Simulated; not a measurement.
# Tl8Ti4, a composed functional: a self-consistent calculation at fixed positions

Program: an electronic-structure code (development build), plane waves with its own PAW datasets. The cell is a known structure type with other elements put in, at an estimated volume. It was generated, and needn't be a real material.

## Input

Lengths are in Å, energies in eV and positions fractional. Keys for the starting density, mixing and convergence are left out.

```yaml
crystal:
  lattice:
    - [-5.625404, 0.0, 0.0]
    - [2.812702, 0.0, 9.507346]
    - [2.812702, 5.032509, 0.0]
  atoms:
    - { symbol: Tl, position: [0.04615, 0.0923, 0.25] }
    - { symbol: Tl, position: [0.20385, 0.4077, 0.25] }
    - { symbol: Tl, position: [0.95385, 0.9077, 0.75] }
    - { symbol: Tl, position: [0.79615, 0.5923, 0.75] }
    - { symbol: Tl, position: [0.4571, 0.25, 0.9142] }
    - { symbol: Tl, position: [0.7929, 0.25, 0.5858] }
    - { symbol: Tl, position: [0.5429, 0.75, 0.0858] }
    - { symbol: Tl, position: [0.2071, 0.75, 0.4142] }
    - { symbol: Ti, position: [0.49898, 0.99796, 0.25] }
    - { symbol: Ti, position: [0.75102, 0.50204, 0.25] }
    - { symbol: Ti, position: [0.50102, 0.00204, 0.75] }
    - { symbol: Ti, position: [0.24898, 0.49796, 0.75] }
kpoints:
  mp_grid: { grid: [4, 2, 4], shift: [0.0, 0.5, 0.5] }
magnetization:
  spin_polarized: false
scf:
  occupations: { method: fermi_dirac }
  lower_state_search: "off"
hamiltonian:
  pseudopotentials: { kind: paw }
  xc: { exchange: rpw86, correlation: pbe }
basis:
  ecutwfc: 420
```

## Result

- Free energy: -102293.1178 eV per cell, -8524.4265 eV per atom (its zero depends on the PAW datasets)
- Energy extrapolated to zero smearing: -102292.8353 eV per cell
- Valence electrons: 152
- k-points at the start of the run: 10
- Spin: not polarised

Electrons near each atom are the smooth valence density's integral over a sphere (radii in Å: Tl 1.40, Ti 1.40). The spheres may overlap, only waves up to 11 Å⁻¹ are summed, and the values aren't ionic charges.

| Atom | Electrons |
|---|---|
| Tl 1 | 11.39 |
| Tl 2 | 11.39 |
| Tl 3 | 11.39 |
| Tl 4 | 11.39 |
| Tl 5 | 11.43 |
| Tl 6 | 11.43 |
| Tl 7 | 11.43 |
| Tl 8 | 11.43 |
| Ti 9 | 10.86 |
| Ti 10 | 10.86 |
| Ti 11 | 10.86 |
| Ti 12 | 10.86 |

Long-wave Fourier components of the smooth valence density, as its integral over the cell times exp(-iG·r), in electrons:

| h k l | d, Å | Re | Im |
|---|---|---|---|
| 1 0 0 | 4.755 | -8.35 | 0.00 |
| 1 0 -1 | 4.755 | -8.35 | 0.00 |
| 1 -1 0 | 4.755 | -8.35 | 0.00 |
| 1 -1 -1 | 4.755 | 8.35 | 0.00 |
| 0 2 0 | 4.754 | 14.8 | 0.00 |
| 0 1 1 | 4.448 | -0.80 | 0.00 |
| 0 1 -1 | 4.448 | 0.80 | 0.00 |
| 1 1 0 | 3.882 | -7.72 | 0.00 |
| 1 1 -1 | 3.882 | 7.72 | 0.00 |
| 1 -2 0 | 3.882 | -7.72 | 0.00 |
| 1 -2 -1 | 3.882 | -7.72 | 0.00 |
| 1 2 0 | 3.007 | 10.9 | 0.00 |
| 1 2 -1 | 3.007 | 10.9 | 0.00 |
| 1 -3 0 | 3.007 | 10.9 | 0.00 |

This state isn't known to be the ground state.
